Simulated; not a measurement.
# Cr4F8, PBE +U: a self-consistent calculation at fixed positions

Program: an electronic-structure code (development build), plane waves with its own PAW datasets. The cell matches entry 9009095 of the Crystallography Open Database, at 1.012 times its volume per atom.

## Input

Lengths are in Å, energies in eV and positions fractional. Keys for the starting density, mixing and convergence are left out.

```yaml
crystal:
  lattice:
    - [4.75124989, 4.73719293, 0.0]
    - [4.75124989, -4.73719293, 0.0]
    - [-0.39839411, 0.0, 3.49663677]
  atoms:
    - { symbol: Cr, position: [0.0, 0.0, 0.0] }
    - { symbol: Cr, position: [0.5, 0.5, 0.0] }
    - { symbol: Cr, position: [0.0, 0.5, 0.5] }
    - { symbol: Cr, position: [0.5, 0.0, 0.5] }
    - { symbol: F, position: [0.297, 0.0, 0.044] }
    - { symbol: F, position: [0.797, 0.5, 0.044] }
    - { symbol: F, position: [0.0, 0.203, 0.456] }
    - { symbol: F, position: [0.5, 0.703, 0.456] }
    - { symbol: F, position: [0.203, 0.5, 0.956] }
    - { symbol: F, position: [0.703, 0.0, 0.956] }
    - { symbol: F, position: [0.0, 0.797, 0.544] }
    - { symbol: F, position: [0.5, 0.297, 0.544] }
kpoints:
  mp_grid: { grid: [3, 3, 5], shift: [0.5, 0.5, 0.0] }
magnetization:
  spin_polarized: true
scf:
  occupations: { method: gaussian, width: 0.264 }
hamiltonian:
  pseudopotentials: { kind: paw }
  xc: pbe
  hubbard:
    projectors: all-electron-ortho-atomic
    sites: [{ species: Cr, l: d, u_eff: 4.42 }]
total_charge: 1
basis:
  ecutwfc: 420
```

## Result

- Free energy: -19983.6774 eV per cell, -1665.3064 eV per atom (its zero depends on the PAW datasets)
- Energy extrapolated to zero smearing: -19983.5941 eV per cell
- Valence electrons: 111
- k-points at the start of the run: 16
- Spin: collinear
- Total spin moment of the cell: about 15.0 μB

Electrons near each atom are the smooth valence density's integral over a sphere (radii in Å: Cr 1.40, F 0.96). The spheres may overlap, only waves up to 11 Å⁻¹ are summed, and the values aren't ionic charges. The spin moments are the program's own, from other spheres that don't overlap.

| Atom | Electrons | Spin moment, μB |
|---|---|---|
| Cr 1 | 13.14 | 3.00 |
| Cr 2 | 13.14 | 3.00 |
| Cr 3 | 13.14 | 3.00 |
| Cr 4 | 13.14 | 3.00 |
| F 5 | 6.73 | -0.01 |
| F 6 | 6.73 | -0.01 |
| F 7 | 6.73 | -0.01 |
| F 8 | 6.73 | -0.01 |
| F 9 | 6.73 | -0.01 |
| F 10 | 6.73 | -0.01 |
| F 11 | 6.73 | -0.01 |
| F 12 | 6.73 | -0.01 |

Long-wave Fourier components of the smooth valence density, as its integral over the cell times exp(-iG·r), in electrons:

| h k l | d, Å | Re | Im |
|---|---|---|---|
| 0 2 0 | 3.344 | 43.1 | 0.00 |
| 2 0 0 | 3.344 | 43.1 | 0.00 |
| 1 1 -1 | 2.975 | 36.0 | 0.00 |
| 1 -1 1 | 2.813 | 23.8 | 0.00 |
| 1 -1 -1 | 2.813 | 23.8 | 0.00 |
| 1 1 1 | 2.669 | 12.3 | 0.00 |
| 0 2 -1 | 2.520 | 37.6 | 0.00 |
| 2 0 -1 | 2.520 | -37.6 | 0.00 |
| 2 -2 0 | 2.369 | 0.43 | 0.00 |
| 2 2 0 | 2.360 | 0.44 | 0.00 |
| 0 2 1 | 2.325 | 29.7 | 0.00 |
| 2 0 1 | 2.325 | -29.7 | 0.00 |
| 1 -3 0 | 2.117 | -18.1 | 0.00 |
| 3 -1 0 | 2.117 | 18.1 | 0.00 |

This state isn't known to be the ground state.
